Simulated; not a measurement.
# B3N6LiSr4, PBE: a self-consistent calculation at fixed positions

Program: an electronic-structure code (development build), plane waves with its own PAW datasets. The cell is a slab in vacuum. It was generated, and needn't be a real material.

## Input

Lengths are in Å, energies in eV and positions fractional. Keys for the starting density, mixing and convergence are left out.

```yaml
crystal:
  lattice:
    - [6.45104, 0.0, 0.0]
    - [2.164059, -6.112839, 0.0]
    - [0.0, 0.0, 14.297259]
  atoms:
    - { symbol: B, position: [0.340419, 0.333752, 0.238304] }
    - { symbol: B, position: [0.57604, 0.582718, 0.057277] }
    - { symbol: B, position: [0.83279, 0.85101, 0.242562] }
    - { symbol: "N", position: [0.244683, 0.247003, 0.173464] }
    - { symbol: "N", position: [0.75756, 0.399906, 0.056831] }
    - { symbol: "N", position: [0.431456, 0.434521, 0.30722] }
    - { symbol: "N", position: [0.402309, 0.768379, 0.062846] }
    - { symbol: "N", position: [0.747585, 0.749389, 0.310054] }
    - { symbol: "N", position: [0.932217, 0.922846, 0.172329] }
    - { symbol: Li, position: [0.079357, 0.080608, 0.058686] }
    - { symbol: Sr, position: [0.07537, 0.579443, 0.057074] }
    - { symbol: Sr, position: [0.33357, 0.838058, 0.238455] }
    - { symbol: Sr, position: [0.840686, 0.332611, 0.240043] }
    - { symbol: Sr, position: [0.589846, 0.079011, 0.061166] }
kpoints:
  mp_grid: { grid: [3, 3, 1], shift: [0.5, 0.5, 0.0] }
magnetization:
  spin_polarized: false
scf:
  occupations: { method: fermi_dirac }
  lower_state_search: "off"
hamiltonian:
  pseudopotentials: { kind: paw }
  xc: pbe
basis:
  ecutwfc: 420
```

## Result

- Free energy: -17162.4774 eV per cell, -1225.8912 eV per atom (its zero depends on the PAW datasets)
- Energy extrapolated to zero smearing: -17162.4310 eV per cell
- Valence electrons: 82
- k-points at the start of the run: 5
- Spin: not polarised

Electrons near each atom are the smooth valence density's integral over a sphere (radii in Å: B 1.15, N 1.02, Li 1.40, Sr 1.40). The spheres may overlap, only waves up to 11 Å⁻¹ are summed, and the values aren't ionic charges.

| Atom | Electrons |
|---|---|
| B 1 | 4.19 |
| B 2 | 4.32 |
| B 3 | 4.24 |
| N 4 | 5.09 |
| N 5 | 5.02 |
| N 6 | 4.85 |
| N 7 | 5.05 |
| N 8 | 4.87 |
| N 9 | 5.08 |
| Li 10 | 2.64 |
| Sr 11 | 8.05 |
| Sr 12 | 8.07 |
| Sr 13 | 8.05 |
| Sr 14 | 8.08 |

Long-wave Fourier components of the smooth valence density, as its integral over the cell times exp(-iG·r), in electrons:

| h k l | d, Å | Re | Im |
|---|---|---|---|
| 0 0 1 | 14.297 | 34.8 | -55.6 |
| 0 0 2 | 7.149 | -11.1 | -25.8 |
| 0 1 0 | 6.113 | -3.06 | 2.13 |
| 1 0 0 | 6.081 | -3.25 | 2.56 |
| 0 1 1 | 5.621 | 1.55 | 0.29 |
| 0 1 -1 | 5.621 | -0.28 | -1.39 |
| 1 0 1 | 5.596 | 1.62 | 1.28 |
| 1 0 -1 | 5.596 | -0.13 | -1.58 |
| 1 1 0 | 5.282 | 1.25 | -1.63 |
| 1 1 1 | 4.954 | -2.10 | -1.82 |
| 1 1 -1 | 4.954 | 2.30 | 1.36 |
| 0 0 3 | 4.766 | 7.22 | -2.05 |
| 0 1 2 | 4.646 | -4.78 | -3.86 |
| 0 1 -2 | 4.646 | 0.73 | 5.75 |

This state isn't known to be the ground state.
